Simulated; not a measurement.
# Au4Y2, a composed functional: a self-consistent calculation at fixed positions

Program: an electronic-structure code (development build), plane waves with its own PAW datasets. The cell is a known structure type with other elements put in, then strained and with its atoms displaced. It was generated, and needn't be a real material.

## Input

Lengths are in Å, energies in eV and positions fractional. Keys for the starting density, mixing and convergence are left out.

```yaml
crystal:
  lattice:
    - [0.051163, 4.013829, 4.066543]
    - [4.116787, 0.008115, 4.109591]
    - [4.093791, 4.033881, 0.03111]
  atoms:
    - { symbol: Au, position: [0.63956, 0.606362, 0.627921] }
    - { symbol: Au, position: [0.120289, 0.625141, 0.624628] }
    - { symbol: Au, position: [0.625473, 0.608602, 0.129595] }
    - { symbol: Au, position: [0.630783, 0.116847, 0.63211] }
    - { symbol: "Y", position: [0.000961, 0.010069, 0.999335] }
    - { symbol: "Y", position: [0.252111, 0.258279, 0.231846] }
kpoints:
  mp_grid: { grid: [4, 4, 4], shift: [0.0, 0.0, 0.0] }
magnetization:
  spin_polarized: false
scf:
  occupations: { method: fermi_dirac }
  lower_state_search: "off"
hamiltonian:
  pseudopotentials: { kind: paw }
  xc: { exchange: r2scan, correlation: pbe }
basis:
  ecutwfc: 500
```

## Result

- Free energy: -60368.3464 eV per cell, -10061.3911 eV per atom (its zero depends on the PAW datasets)
- Energy extrapolated to zero smearing: -60368.2644 eV per cell
- Valence electrons: 98
- k-points at the start of the run: 36
- Spin: not polarised

Electrons near each atom are the smooth valence density's integral over a sphere (radii in Å: Au 1.40, Y 1.40). The spheres may overlap, only waves up to 11 Å⁻¹ are summed, and the values aren't ionic charges.

| Atom | Electrons |
|---|---|
| Au 1 | 17.87 |
| Au 2 | 17.87 |
| Au 3 | 17.87 |
| Au 4 | 17.86 |
| Y 5 | 8.69 |
| Y 6 | 8.69 |

Long-wave Fourier components of the smooth valence density, as its integral over the cell times exp(-iG·r), in electrons:

| h k l | d, Å | Re | Im |
|---|---|---|---|
| 1 1 1 | 4.719 | -13.9 | -15.5 |
| 0 1 0 | 4.706 | -16.4 | 11.8 |
| 0 0 1 | 4.672 | -13.0 | 14.7 |
| 1 0 0 | 4.641 | -12.5 | 15.9 |
| 0 1 1 | 4.079 | 0.29 | -0.82 |
| 1 1 0 | 4.072 | 1.20 | 0.04 |
| 1 0 1 | 4.020 | -2.73 | -0.60 |
| 1 2 1 | 2.909 | 9.69 | -0.01 |
| 1 1 2 | 2.873 | 9.59 | -0.34 |
| 0 1 -1 | 2.865 | 9.64 | -2.24 |
| 2 1 1 | 2.856 | 9.61 | 0.14 |
| 1 0 -1 | 2.856 | 9.57 | -1.98 |
| 1 -1 0 | 2.853 | 9.34 | -2.40 |
| 1 2 2 | 2.473 | 19.3 | -16.7 |

This state isn't known to be the ground state.
